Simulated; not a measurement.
# Sb2Au6, a composed functional: a self-consistent calculation at fixed positions

Program: an electronic-structure code (development build), plane waves with its own PAW datasets. The cell is a known structure type with other elements put in, at an estimated volume. It was generated, and needn't be a real material.

## Input

Lengths are in Å, energies in eV and positions fractional. Keys for the starting density, mixing and convergence are left out.

```yaml
crystal:
  lattice:
    - [5.229396, 0.0, 0.0]
    - [-2.614698, 4.528795, 0.0]
    - [0.0, 0.0, 9.242938]
  atoms:
    - { symbol: Sb, position: [0.3333, 0.6667, 0.25] }
    - { symbol: Sb, position: [0.6666, 0.3333, 0.75] }
    - { symbol: Au, position: [0.0, 0.0, 0.25] }
    - { symbol: Au, position: [0.0, 0.0, 0.75] }
    - { symbol: Au, position: [0.3333, 0.6667, 0.583] }
    - { symbol: Au, position: [0.6666, 0.3333, 0.083] }
    - { symbol: Au, position: [0.3333, 0.6667, 0.917] }
    - { symbol: Au, position: [0.6667, 0.3334, 0.417] }
kpoints:
  mp_grid: { grid: [4, 4, 2], shift: [0.0, 0.0, 0.0] }
magnetization:
  spin_polarized: false
scf:
  occupations: { method: cold, width: 0.09 }
  lower_state_search: "off"
hamiltonian:
  pseudopotentials: { kind: paw }
  xc:
    exchange: { pbe: { weight: 1.0, kappa: 1.032, mu: 0.2281 } }
    correlation: pbe
basis:
  ecutwfc: 420
```

## Result

- Free energy: -92006.8152 eV per cell, -11500.8519 eV per atom (its zero depends on the PAW datasets)
- Energy extrapolated to zero smearing: -92006.8072 eV per cell
- Valence electrons: 144
- k-points at the start of the run: 20
- Spin: not polarised

Electrons near each atom are the smooth valence density's integral over a sphere (radii in Å: Sb 1.40, Au 1.40). The spheres may overlap, only waves up to 11 Å⁻¹ are summed, and the values aren't ionic charges.

| Atom | Electrons |
|---|---|
| Sb 1 | 12.81 |
| Sb 2 | 12.81 |
| Au 3 | 17.61 |
| Au 4 | 17.61 |
| Au 5 | 17.57 |
| Au 6 | 17.57 |
| Au 7 | 17.57 |
| Au 8 | 17.57 |

Long-wave Fourier components of the smooth valence density, as its integral over the cell times exp(-iG·r), in electrons:

| h k l | d, Å | Re | Im |
|---|---|---|---|
| 0 0 2 | 4.622 | -22.7 | 0.00 |
| 0 1 0 | 4.529 | -11.4 | 0.00 |
| 1 0 0 | 4.529 | -11.4 | -0.01 |
| 1 -1 0 | 4.529 | -11.4 | -0.01 |
| 0 1 1 | 4.067 | -6.16 | 0.00 |
| 0 1 -1 | 4.067 | 6.17 | -0.01 |
| 1 0 1 | 4.067 | 6.16 | -0.01 |
| 1 0 -1 | 4.067 | -6.17 | 0.00 |
| 1 -1 1 | 4.067 | -6.17 | 0.00 |
| 1 -1 -1 | 4.067 | 6.17 | 0.00 |
| 0 1 2 | 3.235 | -28.1 | 0.00 |
| 0 1 -2 | 3.235 | -28.1 | 0.01 |
| 1 0 2 | 3.235 | -28.1 | 0.01 |
| 1 0 -2 | 3.235 | -28.1 | 0.00 |

This state isn't known to be the ground state.
